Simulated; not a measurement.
# BaF6Rh, PBE with spin-orbit coupling: a self-consistent calculation at fixed positions

Program: an electronic-structure code (development build), plane waves with its own PAW datasets. The cell is a known structure type with other elements put in, at an estimated volume. It was generated, and needn't be a real material.

## Input

Lengths are in Å, energies in eV and positions fractional. Keys for the starting density, mixing and convergence are left out.

```yaml
crystal:
  lattice:
    - [3.71930763, 2.14734224, 2.41491101]
    - [-3.71930763, 2.14734224, 2.41491101]
    - [0.0, -4.29468348, 2.41491101]
  atoms:
    - { symbol: Ba, position: [0.5, 0.5, 0.5] }
    - { symbol: F, position: [0.26, 0.897, 0.26] }
    - { symbol: F, position: [0.26, 0.26, 0.897] }
    - { symbol: F, position: [0.897, 0.26, 0.26] }
    - { symbol: F, position: [0.74, 0.103, 0.74] }
    - { symbol: F, position: [0.103, 0.74, 0.74] }
    - { symbol: F, position: [0.74, 0.74, 0.103] }
    - { symbol: Rh, position: [0.0, 0.0, 0.0], spin: 1, spin_axis: [0.0, -0.87165, 0.49013] }
kpoints:
  mp_grid: { grid: [4, 4, 4], shift: [0.5, 0.5, 0.5] }
magnetization:
  noncollinear: true
  spin_orbit: true
scf:
  occupations: { method: gaussian, width: 0.029 }
hamiltonian:
  pseudopotentials: { kind: paw_fr }
  xc: pbe
basis:
  ecutwfc: 420
```

## Result

- Free energy: -17211.8727 eV per cell, -2151.4841 eV per atom (its zero depends on the PAW datasets)
- Energy extrapolated to zero smearing: -17211.8726 eV per cell
- Valence electrons: 69
- k-points at the start of the run: 20
- Spin: spinor wavefunctions
- Total spin moment of the cell: about (0.0, 0.0, 0.7) μB

Electrons near each atom are the smooth valence density's integral over a sphere (radii in Å: Ba 1.40, F 0.96, Rh 1.40). The spheres may overlap, only waves up to 11 Å⁻¹ are summed, and the values aren't ionic charges. The spin moments are the program's own, under a smooth weight round each atom that overlaps its neighbours', so an atom can show some of a neighbour's spin and they needn't add up to the total.

| Atom | Electrons | Spin moment (x, y, z), μB |
|---|---|---|
| Ba 1 | 7.29 | 0.00, 0.00, 0.00 |
| F 2 | 6.74 | 0.02, -0.01, 0.07 |
| F 3 | 6.74 | 0.00, 0.02, 0.07 |
| F 4 | 6.74 | -0.02, -0.01, 0.07 |
| F 5 | 6.74 | 0.02, -0.01, 0.07 |
| F 6 | 6.74 | -0.02, -0.01, 0.07 |
| F 7 | 6.74 | 0.00, 0.02, 0.07 |
| Rh 8 | 17.69 | 0.00, 0.00, 0.43 |

Long-wave Fourier components of the smooth valence density, as its integral over the cell times exp(-iG·r), in electrons:

| h k l | d, Å | Re | Im |
|---|---|---|---|
| 1 0 0 | 4.814 | 16.1 | 0.00 |
| 0 1 0 | 4.814 | 16.1 | 0.00 |
| 0 0 1 | 4.814 | 16.1 | 0.00 |
| 1 -1 0 | 3.719 | 13.1 | 0.00 |
| 1 0 -1 | 3.719 | 13.1 | 0.00 |
| 0 1 -1 | 3.719 | 13.1 | 0.00 |
| 1 0 1 | 3.157 | 15.8 | 0.00 |
| 0 1 1 | 3.157 | 15.8 | 0.00 |
| 1 1 0 | 3.157 | 15.8 | 0.00 |
| 1 -1 1 | 2.943 | 16.4 | 0.00 |
| 1 -1 -1 | 2.943 | 16.4 | 0.00 |
| 1 1 -1 | 2.943 | 16.4 | 0.00 |
| 1 1 1 | 2.415 | -18.4 | 0.00 |
| 2 0 0 | 2.407 | -5.65 | 0.00 |

This state isn't known to be the ground state.
